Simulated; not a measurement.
# Ba2Fe4Mo4, a composed functional: a self-consistent calculation at fixed positions

Program: an electronic-structure code (development build), plane waves with its own PAW datasets. The cell is a known structure type with other elements put in, at an estimated volume. It was generated, and needn't be a real material.

## Input

Lengths are in Å, energies in eV and positions fractional. Keys for the starting density, mixing and convergence are left out.

```yaml
crystal:
  lattice:
    - [4.31017582, 0.0, 0.0]
    - [0.0, 4.31017582, 0.0]
    - [0.0, 0.0, 10.08240217]
  atoms:
    - { symbol: Ba, position: [0.25, 0.25, 0.74427] }
    - { symbol: Ba, position: [0.75, 0.75, 0.25573] }
    - { symbol: Fe, position: [0.25, 0.25, 0.13212] }
    - { symbol: Fe, position: [0.75, 0.75, 0.86788] }
    - { symbol: Fe, position: [0.75, 0.25, 0.5] }
    - { symbol: Fe, position: [0.25, 0.75, 0.5] }
    - { symbol: Mo, position: [0.25, 0.25, 0.3756] }
    - { symbol: Mo, position: [0.75, 0.75, 0.6244] }
    - { symbol: Mo, position: [0.75, 0.25, 0.0] }
    - { symbol: Mo, position: [0.25, 0.75, 0.0] }
kpoints:
  mp_grid: { grid: [4, 4, 2], shift: [0.5, 0.5, 0.5] }
magnetization:
  spin_polarized: false
scf:
  occupations: { method: cold, width: 0.0508 }
  lower_state_search: "off"
hamiltonian:
  pseudopotentials: { kind: paw }
  xc: { exchange: { rpw86: 0.72, pbe: 0.28 }, correlation: pbe }
basis:
  ecutwfc: 420
```

## Result

- Free energy: -49909.9116 eV per cell, -4990.9912 eV per atom (its zero depends on the PAW datasets)
- Energy extrapolated to zero smearing: -49909.9097 eV per cell
- Valence electrons: 140
- k-points at the start of the run: 3
- Spin: not polarised

Electrons near each atom are the smooth valence density's integral over a sphere (radii in Å: Ba 1.40, Fe 1.40, Mo 1.40). The spheres may overlap, only waves up to 11 Å⁻¹ are summed, and the values aren't ionic charges.

| Atom | Electrons |
|---|---|
| Ba 1 | 7.53 |
| Ba 2 | 7.53 |
| Fe 3 | 16.04 |
| Fe 4 | 16.04 |
| Fe 5 | 15.91 |
| Fe 6 | 15.91 |
| Mo 7 | 12.77 |
| Mo 8 | 12.77 |
| Mo 9 | 12.64 |
| Mo 10 | 12.64 |

Long-wave Fourier components of the smooth valence density, as its integral over the cell times exp(-iG·r), in electrons:

| h k l | d, Å | Re | Im |
|---|---|---|---|
| 0 0 1 | 10.082 | -3.04 | 0.00 |
| 0 0 2 | 5.041 | 34.9 | 0.00 |
| 0 1 1 | 3.963 | -22.6 | 0.00 |
| 0 1 -1 | 3.963 | 22.6 | 0.00 |
| 1 0 1 | 3.963 | -22.6 | 0.00 |
| 1 0 -1 | 3.963 | 22.6 | 0.00 |
| 0 0 3 | 3.361 | -13.8 | 0.00 |
| 0 1 2 | 3.276 | -7.80 | 0.00 |
| 0 1 -2 | 3.276 | 7.80 | 0.00 |
| 1 0 2 | 3.276 | -7.80 | 0.00 |
| 1 0 -2 | 3.276 | 7.80 | 0.00 |
| 1 1 0 | 3.048 | -7.06 | 0.00 |
| 1 -1 0 | 3.048 | 7.06 | 0.00 |
| 1 1 1 | 2.917 | -12.0 | 0.00 |

This state isn't known to be the ground state.
